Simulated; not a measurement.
# Ca8Cl8H8, a composed functional: a self-consistent calculation at fixed positions

Program: an electronic-structure code (development build), plane waves with its own PAW datasets. The cell is a crystal's, with a point defect. It was generated, and needn't be a real material.

## Input

Lengths are in Å, energies in eV and positions fractional. Keys for the starting density, mixing and convergence are left out.

```yaml
crystal:
  lattice:
    - [7.4182, 3.671874, 0.049037]
    - [-0.085993, 7.515733, 0.123846]
    - [3.719119, 0.067327, 6.69603]
  atoms:
    - { symbol: Ca, position: [0.419795, 0.045895, 0.168447] }
    - { symbol: Ca, position: [0.45644, 0.544281, 0.163563] }
    - { symbol: Ca, position: [0.9306, 0.298369, 0.098369] }
    - { symbol: Ca, position: [0.911867, 0.816784, 0.136168] }
    - { symbol: Ca, position: [0.342027, 0.329, 0.858674] }
    - { symbol: Ca, position: [0.319281, 0.832813, 0.837737] }
    - { symbol: Ca, position: [0.833951, 0.072521, 0.846114] }
    - { symbol: Cl, position: [0.817185, 0.596575, 0.864547] }
    - { symbol: H, position: [0.991238, 0.975993, 0.977578] }
    - { symbol: H, position: [0.985262, 0.497591, 0.010631] }
    - { symbol: H, position: [0.468574, 0.242883, 0.014071] }
    - { symbol: H, position: [0.509841, 0.769445, 0.967457] }
    - { symbol: H, position: [0.267243, 0.121083, 0.046494] }
    - { symbol: H, position: [0.26169, 0.602734, 0.965804] }
    - { symbol: H, position: [0.750173, 0.421641, 0.022504] }
    - { symbol: H, position: [0.737185, 0.904894, 0.999636] }
    - { symbol: Cl, position: [0.164768, 0.181561, 0.709178] }
    - { symbol: Cl, position: [0.15768, 0.655723, 0.667845] }
    - { symbol: Cl, position: [0.669568, 0.404709, 0.714915] }
    - { symbol: Cl, position: [0.667673, 0.879515, 0.722864] }
    - { symbol: Cl, position: [0.120372, 0.402937, 0.317816] }
    - { symbol: Cl, position: [0.107407, 0.959918, 0.320698] }
    - { symbol: Cl, position: [0.642501, 0.132494, 0.265485] }
    - { symbol: Ca, position: [0.58313, 0.736389, 0.276958] }
kpoints:
  mp_grid: { grid: [3, 3, 3], shift: [0.5, 0.5, 0.0] }
magnetization:
  spin_polarized: false
scf:
  occupations: { method: fermi_dirac }
  lower_state_search: "off"
hamiltonian:
  pseudopotentials: { kind: paw }
  xc: { exchange: r2scan, correlation: pbe }
basis:
  ecutwfc: 500
```

## Result

- Free energy: -23389.0618 eV per cell, -974.5442 eV per atom (its zero depends on the PAW datasets)
- Energy extrapolated to zero smearing: -23389.0428 eV per cell
- Valence electrons: 144
- k-points at the start of the run: 14
- Spin: not polarised

Electrons near each atom are the smooth valence density's integral over a sphere (radii in Å: Ca 1.40, Cl 1.28, H 0.66). The spheres may overlap, only waves up to 11 Å⁻¹ are summed, and the values aren't ionic charges.

| Atom | Electrons |
|---|---|
| Ca 1 | 8.99 |
| Ca 2 | 8.59 |
| Ca 3 | 8.85 |
| Ca 4 | 8.89 |
| Ca 5 | 8.65 |
| Ca 6 | 8.54 |
| Ca 7 | 8.66 |
| Cl 8 | 6.41 |
| H 9 | 0.81 |
| H 10 | 0.72 |
| H 11 | 0.76 |
| H 12 | 0.68 |
| H 13 | 0.75 |
| H 14 | 0.73 |
| H 15 | 0.76 |
| H 16 | 0.77 |
| Cl 17 | 6.32 |
| Cl 18 | 6.25 |
| Cl 19 | 6.31 |
| Cl 20 | 6.32 |
| Cl 21 | 6.30 |
| Cl 22 | 6.28 |
| Cl 23 | 6.45 |
| Ca 24 | 8.62 |

Long-wave Fourier components of the smooth valence density, as the integral over the cell of the density times exp(-iG·r), in electrons:

| h k l | d, Å | Re | Im |
|---|---|---|---|
| 0 0 1 | 6.700 | 33.9 | -2.76 |
| 0 1 0 | 6.614 | 6.50 | 1.32 |
| 1 0 0 | 6.526 | -3.56 | 0.87 |
| 1 0 1 | 6.510 | 0.66 | 10.8 |
| 1 1 0 | 6.411 | -2.55 | -3.06 |
| 1 1 1 | 5.406 | -3.30 | 4.32 |
| 0 1 -1 | 5.318 | -0.83 | 0.45 |
| 0 1 1 | 4.267 | 3.36 | -5.43 |
| 1 -1 1 | 4.128 | 5.73 | -1.58 |
| 1 1 -1 | 4.117 | 3.70 | -4.62 |
| 2 1 1 | 4.066 | 2.27 | 1.04 |
| 1 0 -1 | 3.837 | -3.54 | 0.55 |
| 1 0 2 | 3.827 | 16.6 | -0.61 |
| 1 -1 0 | 3.825 | 4.89 | 7.62 |

This state isn't known to be the ground state.
